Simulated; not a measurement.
# Mn2Se4Cs4, r2SCAN: a self-consistent calculation at fixed positions

Program: an electronic-structure code (development build), plane waves with its own PAW datasets. The cell is strained, with displaced atoms. It was generated, and needn't be a real material.

## Input

Lengths are in Å, energies in eV and positions fractional. Keys for the starting density, mixing and convergence are left out.

```yaml
crystal:
  lattice:
    - [0.09026, -0.041595, 6.632694]
    - [7.497311, 0.092277, 0.102481]
    - [3.790604, 7.018147, -3.309673]
  atoms:
    - { symbol: Mn, position: [0.251972, 0.996428, 0.995038] }
    - { symbol: Mn, position: [0.757976, 0.993308, 0.004411] }
    - { symbol: Se, position: [0.906347, 0.273638, 0.810736] }
    - { symbol: Se, position: [0.096091, 0.71391, 0.20299] }
    - { symbol: Se, position: [0.603768, 0.079033, 0.196562] }
    - { symbol: Se, position: [0.41409, 0.910165, 0.810399] }
    - { symbol: Cs, position: [0.147928, 0.190251, 0.29686] }
    - { symbol: Cs, position: [0.856173, 0.806056, 0.70739] }
    - { symbol: Cs, position: [0.359408, 0.485111, 0.710791] }
    - { symbol: Cs, position: [0.653961, 0.50378, 0.303979] }
kpoints:
  mp_grid: { grid: [3, 3, 3], shift: [0.0, 0.5, 0.5] }
magnetization:
  spin_polarized: false
scf:
  occupations: { method: fermi_dirac, width: 0.0308 }
  lower_state_search: "off"
hamiltonian:
  pseudopotentials: { kind: paw }
  xc: r2scan
basis:
  ecutwfc: 500
```

## Result

- Free energy: -52469.6094 eV per cell, -5246.9609 eV per atom (its zero depends on the PAW datasets)
- Energy extrapolated to zero smearing: -52469.6035 eV per cell
- Valence electrons: 130
- k-points at the start of the run: 14
- Spin: not polarised

Electrons near each atom are the smooth valence density's integral over a sphere (radii in Å: Mn 1.40, Se 1.40, Cs 1.40). The spheres may overlap, only waves up to 11 Å⁻¹ are summed, and the values aren't ionic charges.

| Atom | Electrons |
|---|---|
| Mn 1 | 14.21 |
| Mn 2 | 14.29 |
| Se 3 | 15.10 |
| Se 4 | 15.09 |
| Se 5 | 15.07 |
| Se 6 | 15.08 |
| Cs 7 | 6.69 |
| Cs 8 | 6.70 |
| Cs 9 | 6.71 |
| Cs 10 | 6.71 |

Long-wave Fourier components of the smooth valence density, as the integral over the cell of the density times exp(-iG·r), in electrons:

| h k l | d, Å | Re | Im |
|---|---|---|---|
| 0 0 1 | 6.949 | 40.1 | -0.39 |
| 0 1 1 | 6.666 | 39.0 | 0.73 |
| 0 1 0 | 6.528 | 38.5 | 1.11 |
| 1 0 -1 | 6.015 | -0.58 | 1.61 |
| 1 0 0 | 5.954 | 0.65 | 1.37 |
| 1 1 0 | 5.035 | -0.36 | 0.59 |
| 1 -1 -1 | 4.899 | 0.70 | 0.59 |
| 1 1 1 | 4.090 | 29.2 | -0.49 |
| 1 1 -1 | 4.064 | -29.9 | -1.05 |
| 1 -1 -2 | 4.054 | 27.9 | 0.02 |
| 0 1 2 | 3.986 | 27.2 | -0.24 |
| 1 -1 0 | 3.956 | -27.9 | 2.42 |
| 0 1 -1 | 3.897 | 27.4 | 0.08 |
| 1 0 -2 | 3.821 | -1.70 | -0.33 |

This state isn't known to be the ground state. Spin polarisation was switched off, and a magnetic state may lie much lower.
